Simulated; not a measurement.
# B2S6Li4, a composed functional: a self-consistent calculation at fixed positions

Program: an electronic-structure code (development build), plane waves with its own PAW datasets. The cell is a known structure type with other elements put in, then strained and with its atoms displaced. It was generated, and needn't be a real material.

## Input

Lengths are in Å, energies in eV and positions fractional. Keys for the starting density, mixing and convergence are left out.

```yaml
crystal:
  lattice:
    - [0.047758, 6.682122, -0.022234]
    - [5.668199, -3.29961, -0.003416]
    - [3.649066, 0.046995, -6.132617]
  atoms:
    - { symbol: B, position: [0.176001, 0.496472, 0.827364] }
    - { symbol: B, position: [0.306755, 0.454079, 0.358308] }
    - { symbol: S, position: [0.182781, 0.215689, 0.741839] }
    - { symbol: S, position: [0.042879, 0.194487, 0.235987] }
    - { symbol: S, position: [0.509168, 0.883554, 0.715688] }
    - { symbol: S, position: [0.324802, 0.86288, 0.213702] }
    - { symbol: S, position: [0.864064, 0.527896, 0.746128] }
    - { symbol: S, position: [0.681254, 0.5277, 0.229254] }
    - { symbol: Li, position: [0.523521, 0.172626, 0.791656] }
    - { symbol: Li, position: [0.650646, 0.148629, 0.336034] }
    - { symbol: Li, position: [0.771069, 0.748006, 0.895866] }
    - { symbol: Li, position: [0.95828, 0.734248, 0.403003] }
kpoints:
  mp_grid: { grid: [3, 4, 3], shift: [0.0, 0.0, 0.0] }
magnetization:
  spin_polarized: false
scf:
  occupations: { method: gaussian, width: 0.1294 }
  lower_state_search: "off"
hamiltonian:
  pseudopotentials: { kind: paw }
  xc: { exchange: pbe, correlation: pbe }
basis:
  ecutwfc: 420
```

## Result

- Free energy: -6545.4931 eV per cell, -545.4578 eV per atom (its zero depends on the PAW datasets)
- Energy extrapolated to zero smearing: -6545.4472 eV per cell
- Valence electrons: 54
- k-points at the start of the run: 19
- Spin: not polarised

Electrons near each atom are the smooth valence density's integral over a sphere (radii in Å: B 1.15, S 1.32, Li 1.40). The spheres may overlap, only waves up to 11 Å⁻¹ are summed, and the values aren't ionic charges.

| Atom | Electrons |
|---|---|
| B 1 | 2.22 |
| B 2 | 2.10 |
| S 3 | 5.13 |
| S 4 | 5.08 |
| S 5 | 5.25 |
| S 6 | 5.06 |
| S 7 | 5.27 |
| S 8 | 5.25 |
| Li 9 | 3.24 |
| Li 10 | 3.07 |
| Li 11 | 3.18 |
| Li 12 | 3.26 |

Long-wave Fourier components of the smooth valence density, as its integral over the cell times exp(-iG·r), in electrons:

| h k l | d, Å | Re | Im |
|---|---|---|---|
| 0 0 1 | 6.123 | -0.33 | 0.70 |
| 1 0 0 | 5.538 | -0.25 | -0.21 |
| 1 -1 0 | 5.492 | -1.08 | -1.91 |
| 0 1 1 | 5.403 | -0.02 | 0.34 |
| 1 0 1 | 4.892 | -0.43 | -0.38 |
| 0 1 0 | 4.884 | -1.95 | -0.41 |
| 1 -1 -1 | 4.823 | 2.17 | 1.77 |
| 1 -1 1 | 3.611 | 0.69 | -1.09 |
| 1 0 -1 | 3.609 | -0.21 | 1.33 |
| 0 1 2 | 3.537 | 0.44 | 2.05 |
| 2 -1 0 | 3.341 | 14.9 | -0.35 |
| 1 1 1 | 3.320 | -3.09 | -14.7 |
| 1 -2 -1 | 3.279 | 2.69 | -12.3 |
| 0 1 -1 | 3.117 | -0.67 | 0.81 |

This state isn't known to be the ground state.
